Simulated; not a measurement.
# B2YIr3, r2SCAN: a self-consistent calculation at fixed positions

Program: an electronic-structure code (development build), plane waves with its own PAW datasets. The cell is strained, with displaced atoms. It was generated, and needn't be a real material.

## Input

Lengths are in Å, energies in eV and positions fractional. Keys for the starting density, mixing and convergence are left out.

```yaml
crystal:
  lattice:
    - [2.897784, 4.783363, 0.063096]
    - [2.683229, -4.659351, -0.000433]
    - [-0.014635, -0.020479, -3.078653]
  atoms:
    - { symbol: B, position: [0.342379, 0.674078, 0.998437] }
    - { symbol: B, position: [0.661113, 0.316445, 0.0105] }
    - { symbol: "Y", position: [0.00549, 0.032681, 0.016631] }
    - { symbol: Ir, position: [0.502739, 0.997701, 0.517916] }
    - { symbol: Ir, position: [0.003134, 0.501948, 0.509823] }
    - { symbol: Ir, position: [0.507196, 0.506432, 0.511089] }
kpoints:
  mp_grid: { grid: [4, 4, 6], shift: [0.0, 0.0, 0.0] }
magnetization:
  spin_polarized: false
scf:
  occupations: { method: tetrahedron }
  lower_state_search: "off"
hamiltonian:
  pseudopotentials: { kind: paw }
  xc: r2scan
basis:
  ecutwfc: 500
```

## Result

- Free energy: -40023.2384 eV per cell, -6670.5397 eV per atom (its zero depends on the PAW datasets)
- Valence electrons: 68
- k-points at the start of the run: 52
- Spin: not polarised

Electrons near each atom are the smooth valence density's integral over a sphere (radii in Å: B 1.15, Y 1.40, Ir 1.40). The spheres may overlap, only waves up to 11 Å⁻¹ are summed, and the values aren't ionic charges.

| Atom | Electrons |
|---|---|
| B 1 | 3.20 |
| B 2 | 3.16 |
| Y 3 | 8.91 |
| Ir 4 | 16.47 |
| Ir 5 | 16.25 |
| Ir 6 | 16.35 |

Long-wave Fourier components of the smooth valence density, as the integral over the cell of the density times exp(-iG·r), in electrons:

| h k l | d, Å | Re | Im |
|---|---|---|---|
| 1 0 0 | 4.898 | -8.19 | 0.34 |
| 1 -1 0 | 4.718 | -8.13 | 1.90 |
| 0 1 0 | 4.709 | -7.77 | -0.75 |
| 0 0 1 | 3.078 | -22.4 | 1.87 |
| 2 -1 0 | 2.793 | -2.33 | 0.81 |
| 1 1 0 | 2.788 | -2.52 | -1.55 |
| 1 -2 0 | 2.688 | -2.66 | 1.64 |
| 1 0 -1 | 2.630 | 11.8 | 0.97 |
| 1 -1 -1 | 2.593 | 11.6 | 1.80 |
| 0 1 -1 | 2.584 | 12.0 | -0.88 |
| 1 0 1 | 2.583 | 11.5 | -1.95 |
| 0 1 1 | 2.569 | 11.4 | -2.01 |
| 1 -1 1 | 2.563 | 11.4 | -0.82 |
| 2 0 0 | 2.449 | 26.7 | -1.53 |

This state isn't known to be the ground state.
